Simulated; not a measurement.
# AlB2Cd2, PBE: a self-consistent calculation at fixed positions

Program: an electronic-structure code (development build), plane waves with its own PAW datasets. The cell is a known structure type with other elements put in, then strained and with its atoms displaced. It was generated, and needn't be a real material.

## Input

Lengths are in Å, energies in eV and positions fractional. Keys for the starting density, mixing and convergence are left out.

```yaml
crystal:
  lattice:
    - [3.266688, -0.001907, -0.004047]
    - [1.636963, -6.368211, 0.030615]
    - [0.004005, 0.017026, -3.366849]
  atoms:
    - { symbol: Al, position: [0.980481, 2.8e-05, 0.03459] }
    - { symbol: B, position: [0.155069, 0.570935, 0.986443] }
    - { symbol: B, position: [0.800942, 0.412693, 0.025166] }
    - { symbol: Cd, position: [0.365184, 0.286338, 0.527966] }
    - { symbol: Cd, position: [0.654312, 0.720103, 0.473606] }
kpoints:
  mp_grid: { grid: [6, 3, 5], shift: [0.5, 0.0, 0.5] }
magnetization:
  spin_polarized: false
scf:
  occupations: { method: methfessel_paxton, width: 0.0745 }
  lower_state_search: "off"
hamiltonian:
  pseudopotentials: { kind: paw }
  xc: pbe
basis:
  ecutwfc: 420
```

## Result

- Free energy: -17354.0794 eV per cell, -3470.8159 eV per atom (its zero depends on the PAW datasets)
- Energy extrapolated to zero smearing: -17354.0794 eV per cell
- Valence electrons: 49
- k-points at the start of the run: 45
- Spin: not polarised

Electrons near each atom are the smooth valence density's integral over a sphere (radii in Å: Al 1.40, B 1.15, Cd 1.40). The spheres may overlap, only waves up to 11 Å⁻¹ are summed, and the values aren't ionic charges.

| Atom | Electrons |
|---|---|
| Al 1 | 1.94 |
| B 2 | 2.85 |
| B 3 | 2.84 |
| Cd 4 | 18.98 |
| Cd 5 | 18.95 |

Long-wave Fourier components of the smooth valence density, as its integral over the cell times exp(-iG·r), in electrons:

| h k l | d, Å | Re | Im |
|---|---|---|---|
| 0 1 0 | 6.367 | -9.80 | -0.08 |
| 0 0 1 | 3.367 | -24.5 | -0.14 |
| 0 2 0 | 3.183 | -23.3 | 1.20 |
| 1 1 0 | 3.165 | -17.2 | 1.56 |
| 1 0 0 | 3.163 | -15.2 | 1.32 |
| 0 1 -1 | 2.989 | -0.82 | -0.10 |
| 0 1 1 | 2.964 | 7.73 | -0.39 |
| 1 2 0 | 2.590 | 20.2 | -2.40 |
| 1 -1 0 | 2.587 | 20.0 | -1.02 |
| 0 2 -1 | 2.325 | 21.8 | -0.66 |
| 1 0 1 | 2.311 | 16.9 | -0.97 |
| 1 1 -1 | 2.306 | 16.7 | -1.24 |
| 1 1 1 | 2.306 | 10.7 | -0.98 |
| 0 2 1 | 2.301 | 19.0 | -0.75 |

This state isn't known to be the ground state.
